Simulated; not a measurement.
# SmIn2, r2SCAN: a self-consistent calculation at fixed positions

Program: an electronic-structure code (development build), plane waves with its own PAW datasets. The cell is a known structure type with other elements put in, then strained and with its atoms displaced. It was generated, and needn't be a real material.

## Input

Lengths are in Å, energies in eV and positions fractional. Keys for the starting density, mixing and convergence are left out.

```yaml
crystal:
  lattice:
    - [0.052761, 4.589312, 0.014595]
    - [4.662342, 0.052761, 0.065934]
    - [2.278587, 2.303557, -5.454788]
  atoms:
    - { symbol: Sm, position: [0.008578, 0.008671, 0.987966] }
    - { symbol: In, position: [0.757243, 0.257996, 0.496282] }
    - { symbol: In, position: [0.245097, 0.75015, 0.501967] }
kpoints:
  mp_grid: { grid: [4, 4, 4], shift: [0.0, 0.5, 0.0] }
magnetization:
  spin_polarized: false
scf:
  occupations: { method: fermi_dirac }
  lower_state_search: standard
hamiltonian:
  pseudopotentials: { kind: paw }
  xc: r2scan
basis:
  ecutwfc: 500
```

## Result

- Free energy: -19477.0082 eV per cell, -6492.3361 eV per atom (its zero depends on the PAW datasets)
- Energy extrapolated to zero smearing: -19476.9108 eV per cell
- Valence electrons: 42
- k-points at the start of the run: 32
- Spin: not polarised

Electrons near each atom are the smooth valence density's integral over a sphere (radii in Å: Sm 1.40, In 1.40). The spheres may overlap, only waves up to 11 Å⁻¹ are summed, and the values aren't ionic charges.

| Atom | Electrons |
|---|---|
| Sm 1 | 13.57 |
| In 2 | 11.36 |
| In 3 | 11.36 |

Long-wave Fourier components of the smooth valence density, as its integral over the cell times exp(-iG·r), in electrons:

| h k l | d, Å | Re | Im |
|---|---|---|---|
| 0 0 1 | 5.493 | -8.93 | 0.85 |
| 0 1 0 | 4.335 | 10.8 | -0.61 |
| 0 1 1 | 4.247 | 11.3 | 0.24 |
| 1 0 0 | 4.243 | 11.9 | -0.61 |
| 1 0 1 | 4.225 | 10.8 | 0.25 |
| 1 1 1 | 3.307 | -6.88 | 0.14 |
| 1 -1 0 | 3.233 | -6.73 | -0.29 |
| 0 1 -1 | 2.920 | 9.01 | -1.12 |
| 1 0 -1 | 2.870 | 7.48 | -1.07 |
| 1 1 0 | 2.864 | 22.7 | -1.37 |
| 1 0 2 | 2.854 | 8.30 | 0.81 |
| 0 1 2 | 2.841 | 8.39 | 0.80 |
| 1 -1 1 | 2.805 | 22.3 | 0.95 |
| 1 1 2 | 2.803 | 22.3 | 0.03 |

This state isn't known to be the ground state.
